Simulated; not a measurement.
# Na2Au2O4, BLYP: a self-consistent calculation at fixed positions

Program: an electronic-structure code (development build), plane waves with its own PAW datasets. The cell is strained, with displaced atoms. It was generated, and needn't be a real material.

## Input

Lengths are in Å, energies in eV and positions fractional. Keys for the starting density, mixing and convergence are left out.

```yaml
crystal:
  lattice:
    - [3.974737, -0.038506, -0.006489]
    - [2.043577, -5.785902, -0.016037]
    - [0.00947, -0.012789, -5.621347]
  atoms:
    - { symbol: Na, position: [0.266535, 0.385859, 0.747975] }
    - { symbol: Na, position: [0.711204, 0.637344, 0.253957] }
    - { symbol: Au, position: [0.976819, 0.045555, 0.768387] }
    - { symbol: Au, position: [0.021507, 0.968778, 0.239811] }
    - { symbol: O, position: [0.062397, 0.781082, 0.987632] }
    - { symbol: O, position: [0.854301, 0.247358, 0.502041] }
    - { symbol: O, position: [0.888911, 0.19856, 0.0056] }
    - { symbol: O, position: [0.089674, 0.771596, 0.509904] }
kpoints:
  mp_grid: { grid: [5, 3, 3], shift: [0.0, 0.0, 0.0] }
magnetization:
  spin_polarized: false
scf:
  occupations: { method: cold, width: 0.0219 }
  lower_state_search: "off"
hamiltonian:
  pseudopotentials: { kind: paw }
  xc: blyp
basis:
  ecutwfc: 420
```

## Result

- Free energy: -31598.8864 eV per cell, -3949.8608 eV per atom (its zero depends on the PAW datasets)
- Energy extrapolated to zero smearing: -31598.8864 eV per cell
- Valence electrons: 80
- k-points at the start of the run: 23
- Spin: not polarised

Electrons near each atom are the smooth valence density's integral over a sphere (radii in Å: Na 1.40, Au 1.40, O 0.95). The spheres may overlap, only waves up to 11 Å⁻¹ are summed, and the values aren't ionic charges.

| Atom | Electrons |
|---|---|
| Na 1 | 8.28 |
| Na 2 | 8.31 |
| Au 3 | 19.37 |
| Au 4 | 18.86 |
| O 5 | 5.82 |
| O 6 | 5.66 |
| O 7 | 6.21 |
| O 8 | 5.69 |

Long-wave Fourier components of the smooth valence density, as its integral over the cell times exp(-iG·r), in electrons:

| h k l | d, Å | Re | Im |
|---|---|---|---|
| 0 1 0 | 5.766 | 24.1 | -0.40 |
| 0 0 1 | 5.621 | 2.41 | 0.58 |
| 0 1 1 | 4.034 | 20.8 | -1.24 |
| 0 1 -1 | 4.016 | -11.8 | 0.91 |
| 1 1 0 | 3.780 | 33.0 | 1.36 |
| 1 0 0 | 3.735 | 39.9 | 2.53 |
| 1 1 1 | 3.143 | -7.14 | 0.68 |
| 1 1 -1 | 3.130 | 11.3 | 0.38 |
| 1 0 1 | 3.113 | 13.6 | 1.36 |
| 1 0 -1 | 3.109 | -7.09 | -1.29 |
| 0 2 0 | 2.883 | 3.32 | -1.71 |
| 0 0 2 | 2.811 | -17.3 | 0.94 |
| 1 2 0 | 2.790 | 23.5 | -4.16 |
| 1 -1 0 | 2.736 | 22.5 | 1.08 |

This state isn't known to be the ground state.
